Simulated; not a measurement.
# Cd2Ce6, PBE: a self-consistent calculation at fixed positions

Program: an electronic-structure code (development build), plane waves with its own PAW datasets. The cell is a known structure type with other elements put in, then strained and with its atoms displaced. It was generated, and needn't be a real material.

## Input

Lengths are in Å, energies in eV and positions fractional. Keys for the starting density, mixing and convergence are left out.

```yaml
crystal:
  lattice:
    - [6.399654, 0.024613, 0.003549]
    - [0.024613, 6.402883, -0.000526]
    - [0.003549, -0.000526, 6.520476]
  atoms:
    - { symbol: Cd, position: [0.998933, 0.004558, 0.996591] }
    - { symbol: Cd, position: [0.503778, 0.498537, 0.49668] }
    - { symbol: Ce, position: [0.250381, 0.996991, 0.501917] }
    - { symbol: Ce, position: [0.496423, 0.745173, 0.00011] }
    - { symbol: Ce, position: [0.752357, 0.992786, 0.494856] }
    - { symbol: Ce, position: [0.504534, 0.245849, 0.003034] }
    - { symbol: Ce, position: [0.005355, 0.496564, 0.743728] }
    - { symbol: Ce, position: [0.999138, 0.500104, 0.243845] }
kpoints:
  mp_grid: { grid: [3, 3, 3], shift: [0.5, 0.5, 0.5] }
magnetization:
  spin_polarized: true
scf:
  occupations: { method: fermi_dirac }
hamiltonian:
  pseudopotentials: { kind: paw }
  xc: pbe
basis:
  ecutwfc: 420
```

## Result

- Free energy: -55962.2054 eV per cell, -6995.2757 eV per atom (its zero depends on the PAW datasets)
- Energy extrapolated to zero smearing: -55961.5697 eV per cell
- Valence electrons: 112
- k-points at the start of the run: 14
- Spin: collinear
- Total spin moment of the cell: about 9.0 μB

Electrons near each atom are the smooth valence density's integral over a sphere (radii in Å: Cd 1.40, Ce 1.40). The spheres may overlap, only waves up to 11 Å⁻¹ are summed, and the values aren't ionic charges. The spin moments are the program's own, from other spheres that don't overlap.

| Atom | Electrons | Spin moment, μB |
|---|---|---|
| Cd 1 | 18.72 | 0.02 |
| Cd 2 | 18.72 | 0.02 |
| Ce 3 | 9.37 | 1.16 |
| Ce 4 | 9.37 | 1.17 |
| Ce 5 | 9.37 | 1.16 |
| Ce 6 | 9.37 | 1.16 |
| Ce 7 | 9.35 | 1.15 |
| Ce 8 | 9.35 | 1.15 |

Long-wave Fourier components of the smooth valence density, as its integral over the cell times exp(-iG·r), in electrons:

| h k l | d, Å | Re | Im |
|---|---|---|---|
| 0 0 1 | 6.521 | 0.00 | -0.38 |
| 0 1 0 | 6.403 | -0.05 | -0.28 |
| 1 0 0 | 6.399 | 0.12 | 0.34 |
| 1 0 1 | 4.570 | 18.5 | 0.63 |
| 0 1 -1 | 4.569 | 17.9 | -1.36 |
| 0 1 1 | 4.568 | 18.0 | -0.27 |
| 1 0 -1 | 4.565 | 17.2 | -1.07 |
| 1 1 0 | 4.544 | 18.3 | -0.54 |
| 1 -1 0 | 4.509 | 17.9 | 0.41 |
| 1 1 1 | 3.729 | 0.71 | -0.09 |
| 1 1 -1 | 3.727 | 0.14 | -0.12 |
| 1 -1 1 | 3.710 | -0.76 | 1.07 |
| 1 -1 -1 | 3.707 | -0.28 | 1.04 |
| 0 0 2 | 3.260 | 39.2 | 0.42 |

This state isn't known to be the ground state. An open f shell has many self-consistent states, and a run often ends in a higher one.
